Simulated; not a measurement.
# Fe4Cl4O12, PBE +U: a self-consistent calculation at fixed positions

Program: an electronic-structure code (development build), plane waves with its own PAW datasets. The cell is a known structure type with other elements put in, at an estimated volume. It was generated, and needn't be a real material.

## Input

Lengths are in Å, energies in eV and positions fractional. Keys for the starting density, mixing and convergence are left out.

```yaml
crystal:
  lattice:
    - [9.78801215, 0.0, 0.0]
    - [-2.44700254, 4.23833515, 0.0]
    - [-2.44700254, 1.41277871, 4.69740122]
  atoms:
    - { symbol: Fe, position: [0.0, 0.0, 0.0], spin: 4.0 }
    - { symbol: Fe, position: [0.5, 0.0, 0.0], spin: 4.0 }
    - { symbol: Fe, position: [0.25, 0.5, 0.5], spin: -4.0 }
    - { symbol: Fe, position: [0.75, 0.5, 0.5], spin: -4.0 }
    - { symbol: Cl, position: [0.125, 0.75, 0.75] }
    - { symbol: Cl, position: [0.625, 0.75, 0.75] }
    - { symbol: Cl, position: [0.375, 0.25, 0.25] }
    - { symbol: Cl, position: [0.875, 0.25, 0.25] }
    - { symbol: O, position: [0.2693, 0.75, 0.75] }
    - { symbol: O, position: [0.7693, 0.75, 0.75] }
    - { symbol: O, position: [0.125, 0.0386, 0.75] }
    - { symbol: O, position: [0.625, 0.0386, 0.75] }
    - { symbol: O, position: [0.4807, 0.4614, 0.75] }
    - { symbol: O, position: [0.9807, 0.4614, 0.75] }
    - { symbol: O, position: [0.2307, 0.25, 0.25] }
    - { symbol: O, position: [0.7307, 0.25, 0.25] }
    - { symbol: O, position: [0.375, 0.9614, 0.25] }
    - { symbol: O, position: [0.875, 0.9614, 0.25] }
    - { symbol: O, position: [0.0193, 0.5386, 0.25] }
    - { symbol: O, position: [0.5193, 0.5386, 0.25] }
kpoints:
  mp_grid: { grid: [3, 5, 4], shift: [0.5, 0.5, 0.0] }
magnetization:
  spin_polarized: true
scf:
  occupations: { method: fermi_dirac, width: 0.0962 }
hamiltonian:
  pseudopotentials: { kind: paw }
  xc: pbe
  hubbard: { projectors: atomic, sites: [{ species: Fe, l: d, u_eff: 3.84 }] }
basis:
  ecutwfc: 420
```

## Result

- Free energy: -28991.9777 eV per cell, -1449.5989 eV per atom (its zero depends on the PAW datasets)
- Energy extrapolated to zero smearing: -28991.9030 eV per cell
- Valence electrons: 164
- k-points at the start of the run: 31 (the crystal's symmetry wasn't imposed)
- Spin: collinear
- Total spin moment of the cell: about 0.0 μB

Electrons near each atom are the smooth valence density's integral over a sphere (radii in Å: Fe 1.40, Cl 1.28, O 0.95). The spheres may overlap, only waves up to 11 Å⁻¹ are summed, and the values aren't ionic charges. The spin moments are the program's own, from other spheres that don't overlap.

| Atom | Electrons | Spin moment, μB |
|---|---|---|
| Fe 1 | 15.52 | 3.22 |
| Fe 2 | 15.52 | 3.23 |
| Fe 3 | 15.52 | -3.23 |
| Fe 4 | 15.52 | -3.22 |
| Cl 5 | 10.37 | -0.01 |
| Cl 6 | 10.37 | 0.01 |
| Cl 7 | 10.36 | 0.00 |
| Cl 8 | 10.37 | 0.00 |
| O 9 | 6.12 | -0.01 |
| O 10 | 6.12 | 0.01 |
| O 11 | 6.11 | -0.01 |
| O 12 | 6.11 | 0.01 |
| O 13 | 6.12 | 0.01 |
| O 14 | 6.12 | -0.01 |
| O 15 | 6.11 | 0.00 |
| O 16 | 6.12 | 0.00 |
| O 17 | 6.11 | 0.00 |
| O 18 | 6.11 | 0.00 |
| O 19 | 6.12 | 0.00 |
| O 20 | 6.11 | 0.00 |

Long-wave Fourier components of the smooth valence density, as its integral over the cell times exp(-iG·r), in electrons:

| h k l | d, Å | Re | Im |
|---|---|---|---|
| 1 -1 -1 | 4.340 | -0.05 | 0.02 |
| 1 -1 0 | 4.340 | 0.02 | 0.05 |
| 1 0 1 | 3.637 | 0.02 | -0.02 |
| 0 1 1 | 3.632 | 23.1 | 0.00 |
| 2 0 -1 | 3.632 | 23.0 | 0.00 |
| 2 -1 0 | 3.632 | 23.1 | 0.00 |
| 1 1 0 | 3.183 | -0.02 | -0.02 |
| 3 -1 -1 | 3.183 | 0.02 | 0.02 |
| 1 1 1 | 2.785 | -0.10 | 0.11 |
| 3 -1 0 | 2.785 | 0.11 | -0.10 |
| 0 1 -1 | 2.709 | 62.1 | 0.00 |
| 2 0 1 | 2.709 | 62.2 | 0.00 |
| 2 -1 -2 | 2.709 | 62.1 | 0.00 |
| 3 0 0 | 2.706 | 0.05 | -0.05 |

This state isn't known to be the ground state.
